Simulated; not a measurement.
# Cs2NaAlF6, r2SCAN: a self-consistent calculation at fixed positions

Program: an electronic-structure code (development build), plane waves with its own PAW datasets. The cell is a known structure type with other elements put in, at an estimated volume. It was generated, and needn't be a real material.

## Input

Lengths are in Å, energies in eV and positions fractional. Keys for the starting density, mixing and convergence are left out.

```yaml
crystal:
  lattice:
    - [0.0, 4.169878, 4.169878]
    - [4.169878, 0.0, 4.169878]
    - [4.169878, 4.169878, 0.0]
  atoms:
    - { symbol: Cs, position: [0.25, 0.25, 0.25] }
    - { symbol: Cs, position: [0.75, 0.75, 0.75] }
    - { symbol: Na, position: [0.5, 0.5, 0.5] }
    - { symbol: Al, position: [0.0, 0.0, 0.0] }
    - { symbol: F, position: [0.7775, 0.2225, 0.2225] }
    - { symbol: F, position: [0.2225, 0.7775, 0.2225] }
    - { symbol: F, position: [0.2225, 0.7775, 0.7775] }
    - { symbol: F, position: [0.7775, 0.2225, 0.7775] }
    - { symbol: F, position: [0.2225, 0.2225, 0.7775] }
    - { symbol: F, position: [0.7775, 0.7775, 0.2225] }
kpoints:
  mp_grid: { grid: [4, 4, 4], shift: [0.0, 0.0, 0.0] }
magnetization:
  spin_polarized: false
scf:
  occupations: { method: fermi_dirac }
  lower_state_search: "off"
hamiltonian:
  pseudopotentials: { kind: paw }
  xc: r2scan
basis:
  ecutwfc: 500
```

## Result

- Free energy: -18275.9940 eV per cell, -1827.5994 eV per atom (its zero depends on the PAW datasets)
- Energy extrapolated to zero smearing: -18275.9940 eV per cell
- Valence electrons: 72
- k-points at the start of the run: 8
- Spin: not polarised

Electrons near each atom are the smooth valence density's integral over a sphere (radii in Å: Cs 1.40, Na 1.40, Al 1.40, F 0.96). The spheres may overlap, only waves up to 11 Å⁻¹ are summed, and the values aren't ionic charges.

| Atom | Electrons |
|---|---|
| Cs 1 | 6.75 |
| Cs 2 | 6.75 |
| Na 3 | 8.38 |
| Al 4 | 3.99 |
| F 5 | 6.79 |
| F 6 | 6.79 |
| F 7 | 6.79 |
| F 8 | 6.79 |
| F 9 | 6.79 |
| F 10 | 6.79 |

Long-wave Fourier components of the smooth valence density, as its integral over the cell times exp(-iG·r), in electrons:

| h k l | d, Å | Re | Im |
|---|---|---|---|
| 0 0 1 | 4.815 | 0.32 | 0.00 |
| 0 1 0 | 4.815 | 0.32 | 0.00 |
| 1 0 0 | 4.815 | 0.32 | 0.00 |
| 1 1 1 | 4.815 | 0.32 | 0.00 |
| 0 1 1 | 4.170 | 11.8 | 0.00 |
| 1 0 1 | 4.170 | 11.8 | 0.00 |
| 1 1 0 | 4.170 | 11.8 | 0.00 |
| 0 1 -1 | 2.949 | 3.04 | 0.00 |
| 1 0 -1 | 2.949 | 3.04 | 0.00 |
| 1 1 2 | 2.949 | 3.04 | 0.00 |
| 1 2 1 | 2.949 | 3.04 | 0.00 |
| 1 -1 0 | 2.949 | 3.04 | 0.00 |
| 2 1 1 | 2.949 | 3.04 | 0.00 |
| 0 1 2 | 2.514 | -7.56 | 0.00 |

This state isn't known to be the ground state.
